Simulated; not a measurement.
# Ag2Te4Ga2, r2SCAN: a self-consistent calculation at fixed positions

Program: an electronic-structure code (development build), plane waves with its own PAW datasets. The cell is strained, with displaced atoms. It was generated, and needn't be a real material.

## Input

Lengths are in Å, energies in eV and positions fractional. Keys for the starting density, mixing and convergence are left out.

```yaml
crystal:
  lattice:
    - [-0.039218, 6.421882, 0.016734]
    - [6.261115, -0.039218, -0.001452]
    - [3.112327, 3.175444, -6.073625]
  atoms:
    - { symbol: Ag, position: [0.038154, 0.950744, 0.038877] }
    - { symbol: Ag, position: [0.779765, 0.288516, 0.486576] }
    - { symbol: Te, position: [0.411956, 0.368947, 0.755248] }
    - { symbol: Te, position: [0.634245, 0.087349, 0.260191] }
    - { symbol: Te, position: [0.811692, 0.796184, 0.772202] }
    - { symbol: Te, position: [0.12522, 0.578713, 0.271666] }
    - { symbol: Ga, position: [0.493235, 0.501198, 0.929772] }
    - { symbol: Ga, position: [0.261241, 0.825082, 0.473018] }
kpoints:
  mp_grid: { grid: [3, 3, 3], shift: [0.5, 0.0, 0.5] }
magnetization:
  spin_polarized: false
scf:
  occupations: { method: fermi_dirac }
  lower_state_search: "off"
hamiltonian:
  pseudopotentials: { kind: paw }
  xc: r2scan
basis:
  ecutwfc: 500
```

## Result

- Free energy: -50764.9405 eV per cell, -6345.6176 eV per atom (its zero depends on the PAW datasets)
- Energy extrapolated to zero smearing: -50764.9389 eV per cell
- Valence electrons: 128
- k-points at the start of the run: 14
- Spin: not polarised

Electrons near each atom are the smooth valence density's integral over a sphere (radii in Å: Ag 1.40, Te 1.40, Ga 1.40). The spheres may overlap, only waves up to 11 Å⁻¹ are summed, and the values aren't ionic charges.

| Atom | Electrons |
|---|---|
| Ag 1 | 18.08 |
| Ag 2 | 18.32 |
| Te 3 | 14.58 |
| Te 4 | 14.20 |
| Te 5 | 14.26 |
| Te 6 | 14.32 |
| Ga 7 | 12.78 |
| Ga 8 | 11.88 |

Long-wave Fourier components of the smooth valence density, as the integral over the cell of the density times exp(-iG·r), in electrons:

| h k l | d, Å | Re | Im |
|---|---|---|---|
| 0 0 1 | 6.081 | -1.71 | -2.57 |
| 1 0 0 | 5.691 | 1.30 | 6.61 |
| 1 0 1 | 5.666 | -3.21 | -23.2 |
| 0 1 1 | 5.567 | 3.14 | -2.06 |
| 0 1 0 | 5.566 | -0.01 | 1.50 |
| 1 -1 0 | 4.511 | -0.81 | -10.0 |
| 1 1 1 | 4.455 | 3.67 | 9.01 |
| 1 -1 -1 | 3.630 | 40.3 | -49.1 |
| 1 -1 1 | 3.616 | 55.1 | 42.7 |
| 1 1 0 | 3.600 | 33.8 | 28.9 |
| 1 1 2 | 3.588 | 46.2 | -44.4 |
| 1 0 -1 | 3.436 | 6.86 | 6.81 |
| 1 0 2 | 3.420 | 10.9 | -15.3 |
| 0 1 2 | 3.404 | 9.08 | -16.3 |

This state isn't known to be the ground state.
